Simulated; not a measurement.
# Ba2O6NaNi, a composed functional: a self-consistent calculation at fixed positions

Program: an electronic-structure code (development build), plane waves with its own PAW datasets. The cell is a known structure type with other elements put in, at an estimated volume. It was generated, and needn't be a real material.

## Input

Lengths are in Å, energies in eV and positions fractional. Keys for the starting density, mixing and convergence are left out.

```yaml
crystal:
  lattice:
    - [0.0, 4.1812763, 4.1812763]
    - [4.1812763, 0.0, 4.1812763]
    - [4.1812763, 4.1812763, 0.0]
  atoms:
    - { symbol: Ba, position: [0.25, 0.25, 0.25] }
    - { symbol: Ba, position: [0.75, 0.75, 0.75] }
    - { symbol: O, position: [0.7744, 0.2256, 0.2256] }
    - { symbol: O, position: [0.2256, 0.7744, 0.2256] }
    - { symbol: O, position: [0.2256, 0.7744, 0.7744] }
    - { symbol: O, position: [0.7744, 0.2256, 0.7744] }
    - { symbol: O, position: [0.2256, 0.2256, 0.7744] }
    - { symbol: O, position: [0.7744, 0.7744, 0.2256] }
    - { symbol: Na, position: [0.5, 0.5, 0.5] }
    - { symbol: Ni, position: [0.0, 0.0, 0.0] }
kpoints:
  mp_grid: { grid: [4, 4, 4], shift: [0.0, 0.0, 0.0] }
magnetization:
  spin_polarized: false
scf:
  occupations: { method: gaussian, width: 0.0105 }
  lower_state_search: "off"
hamiltonian:
  pseudopotentials: { kind: paw }
  xc:
    exchange: { pbe: { weight: 1.0, kappa: 1.073, mu: 0.1089 } }
    correlation: { pbe: { weight: 1.0, beta: 0.0613 } }
basis:
  ecutwfc: 420
```

## Result

- Free energy: -22300.3936 eV per cell, -2230.0394 eV per atom (its zero depends on the PAW datasets)
- Energy extrapolated to zero smearing: -22300.3923 eV per cell
- Valence electrons: 83
- k-points at the start of the run: 8
- Spin: not polarised

Electrons near each atom are the smooth valence density's integral over a sphere (radii in Å: Ba 1.40, O 0.95, Na 1.40, Ni 1.38). The spheres may overlap, only waves up to 11 Å⁻¹ are summed, and the values aren't ionic charges.

| Atom | Electrons |
|---|---|
| Ba 1 | 7.31 |
| Ba 2 | 7.31 |
| O 3 | 5.47 |
| O 4 | 5.47 |
| O 5 | 5.47 |
| O 6 | 5.47 |
| O 7 | 5.47 |
| O 8 | 5.47 |
| Na 9 | 8.57 |
| Ni 10 | 18.93 |

Long-wave Fourier components of the smooth valence density, as its integral over the cell times exp(-iG·r), in electrons:

| h k l | d, Å | Re | Im |
|---|---|---|---|
| 0 0 1 | 4.828 | 12.9 | 0.00 |
| 0 1 0 | 4.828 | 12.9 | 0.00 |
| 1 0 0 | 4.828 | 12.9 | 0.00 |
| 1 1 1 | 4.828 | 12.9 | 0.00 |
| 0 1 1 | 4.181 | 22.5 | 0.00 |
| 1 0 1 | 4.181 | 22.5 | 0.00 |
| 1 1 0 | 4.181 | 22.5 | 0.00 |
| 0 1 -1 | 2.957 | 18.5 | 0.00 |
| 1 0 -1 | 2.957 | 18.5 | 0.00 |
| 1 1 2 | 2.957 | 18.5 | 0.00 |
| 1 2 1 | 2.957 | 18.5 | 0.00 |
| 1 -1 0 | 2.957 | 18.5 | 0.00 |
| 2 1 1 | 2.957 | 18.5 | 0.00 |
| 0 1 2 | 2.521 | 4.92 | 0.00 |

This state isn't known to be the ground state.
